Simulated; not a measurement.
# Sc4Se6, PBE0: a self-consistent calculation at fixed positions

Program: an electronic-structure code (development build), plane waves with its own PAW datasets. The cell is a known structure type with other elements put in, then strained and with its atoms displaced. It was generated, and needn't be a real material.

## Input

Lengths are in Å, energies in eV and positions fractional. Keys for the starting density, mixing and convergence are left out.

```yaml
crystal:
  lattice:
    - [3.915027, -0.135651, -0.028454]
    - [2.176544, -6.398237, -0.00787]
    - [0.069656, 0.009638, -9.42885]
  atoms:
    - { symbol: Sc, position: [0.748276, 0.504113, 0.742984] }
    - { symbol: Sc, position: [0.232486, 0.506271, 0.252726] }
    - { symbol: Sc, position: [0.982642, 0.006383, 0.99941] }
    - { symbol: Sc, position: [0.024952, 0.998471, 0.505807] }
    - { symbol: Se, position: [0.367214, 0.286873, 0.935564] }
    - { symbol: Se, position: [0.639177, 0.724794, 0.440487] }
    - { symbol: Se, position: [0.630762, 0.723402, 0.05874] }
    - { symbol: Se, position: [0.375764, 0.28109, 0.555023] }
    - { symbol: Se, position: [0.076192, 0.844649, 0.748518] }
    - { symbol: Se, position: [0.894874, 0.165661, 0.244398] }
kpoints:
  mp_grid: { grid: [3, 2, 1], shift: [0, 0, 0] }
magnetization:
  spin_polarized: false
scf:
  occupations: { method: fermi_dirac }
hamiltonian:
  pseudopotentials: { kind: paw }
  xc: pbe0
basis:
  ecutwfc: 420
```

## Result

The hybrid ran on the mesh above. Its free energy and density were then corrected to a 5×3×2 mesh, by adding the change that a PBE run showed between the two meshes.

- Free energy: -41384.4452 eV per cell, -4138.4445 eV per atom (its zero depends on the PAW datasets)
- Valence electrons: 140
- k-points at the start of the run: 4
- Spin: not polarised

Electrons near each atom are the smooth valence density's integral over a sphere (radii in Å: Sc 1.40, Se 1.40). The spheres may overlap, only waves up to 11 Å⁻¹ are summed, and the values aren't ionic charges.

| Atom | Electrons |
|---|---|
| Sc 1 | 9.08 |
| Sc 2 | 9.09 |
| Sc 3 | 9.57 |
| Sc 4 | 9.58 |
| Se 5 | 15.10 |
| Se 6 | 15.13 |
| Se 7 | 15.09 |
| Se 8 | 15.11 |
| Se 9 | 15.21 |
| Se 10 | 15.17 |

Long-wave Fourier components of the smooth valence density, as the integral over the cell of the density times exp(-iG·r), in electrons:

| h k l | d, Å | Re | Im |
|---|---|---|---|
| 0 0 1 | 9.428 | -0.49 | 0.50 |
| 0 1 0 | 6.319 | 4.82 | 0.08 |
| 0 1 -1 | 5.256 | 3.77 | -1.16 |
| 0 1 1 | 5.242 | -3.40 | 0.00 |
| 0 0 2 | 4.714 | 12.8 | -0.94 |
| 1 1 0 | 3.808 | 6.79 | 2.11 |
| 0 1 -2 | 3.784 | 8.67 | 1.20 |
| 0 1 2 | 3.773 | 9.39 | -1.09 |
| 1 0 0 | 3.663 | 2.25 | 2.25 |
| 1 1 1 | 3.548 | -9.57 | 1.42 |
| 1 1 -1 | 3.515 | 11.3 | 0.05 |
| 1 0 1 | 3.431 | 12.4 | 1.69 |
| 1 0 -1 | 3.397 | -11.6 | 1.06 |
| 0 2 0 | 3.159 | -25.9 | 1.54 |

This state isn't known to be the ground state.
